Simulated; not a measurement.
# NbC, PBEsol: a self-consistent calculation at fixed positions

Program: an electronic-structure code (development build), plane waves with its own PAW datasets. The cell matches entry 1011323 of the Crystallography Open Database, at 0.997 times its volume per atom.

## Input

Lengths are in Å, energies in eV and positions fractional. Keys for the starting density, mixing and convergence are left out.

```yaml
crystal:
  lattice:
    - [0.0, 2.197883, 2.197883]
    - [2.197883, 0.0, 2.197883]
    - [2.197883, 2.197883, 0.0]
  atoms:
    - { symbol: Nb, position: [0.0, 0.0, 0.0] }
    - { symbol: C, position: [0.5, 0.5, 0.5] }
kpoints:
  mp_grid: { grid: [7, 7, 7], shift: [0.0, 0.0, 0.0] }
magnetization:
  spin_polarized: false
scf:
  occupations: { method: gaussian, width: 0.039 }
  lower_state_search: "off"
hamiltonian:
  pseudopotentials: { kind: paw }
  xc: pbesol
basis:
  ecutwfc: 420
```

## Result

- Free energy: -4743.3511 eV per cell, -2371.6756 eV per atom (its zero depends on the PAW datasets)
- Energy extrapolated to zero smearing: -4743.3504 eV per cell
- Valence electrons: 17
- k-points at the start of the run: 20
- Spin: not polarised

Electrons near each atom are the smooth valence density's integral over a sphere (radii in Å: Nb 1.40, C 1.06). The spheres may overlap, only waves up to 11 Å⁻¹ are summed, and the values aren't ionic charges.

| Atom | Electrons |
|---|---|
| Nb 1 | 11.88 |
| C 2 | 4.08 |

Long-wave Fourier components of the smooth valence density, as its integral over the cell times exp(-iG·r), in electrons:

| h k l | d, Å | Re | Im |
|---|---|---|---|
| 0 0 1 | 2.538 | 3.54 | 0.00 |
| 0 1 0 | 2.538 | 3.54 | 0.00 |
| 1 0 0 | 2.538 | 3.54 | 0.00 |
| 1 1 1 | 2.538 | 3.54 | 0.00 |
| 0 1 1 | 2.198 | 5.91 | 0.00 |
| 1 0 1 | 2.198 | 5.91 | 0.00 |
| 1 1 0 | 2.198 | 5.91 | 0.00 |
| 0 1 -1 | 1.554 | 2.52 | 0.00 |
| 1 0 -1 | 1.554 | 2.52 | 0.00 |
| 1 1 2 | 1.554 | 2.52 | 0.00 |
| 1 2 1 | 1.554 | 2.52 | 0.00 |
| 1 -1 0 | 1.554 | 2.52 | 0.00 |
| 2 1 1 | 1.554 | 2.52 | 0.00 |
| 0 1 2 | 1.325 | 0.90 | 0.00 |

This state isn't known to be the ground state.
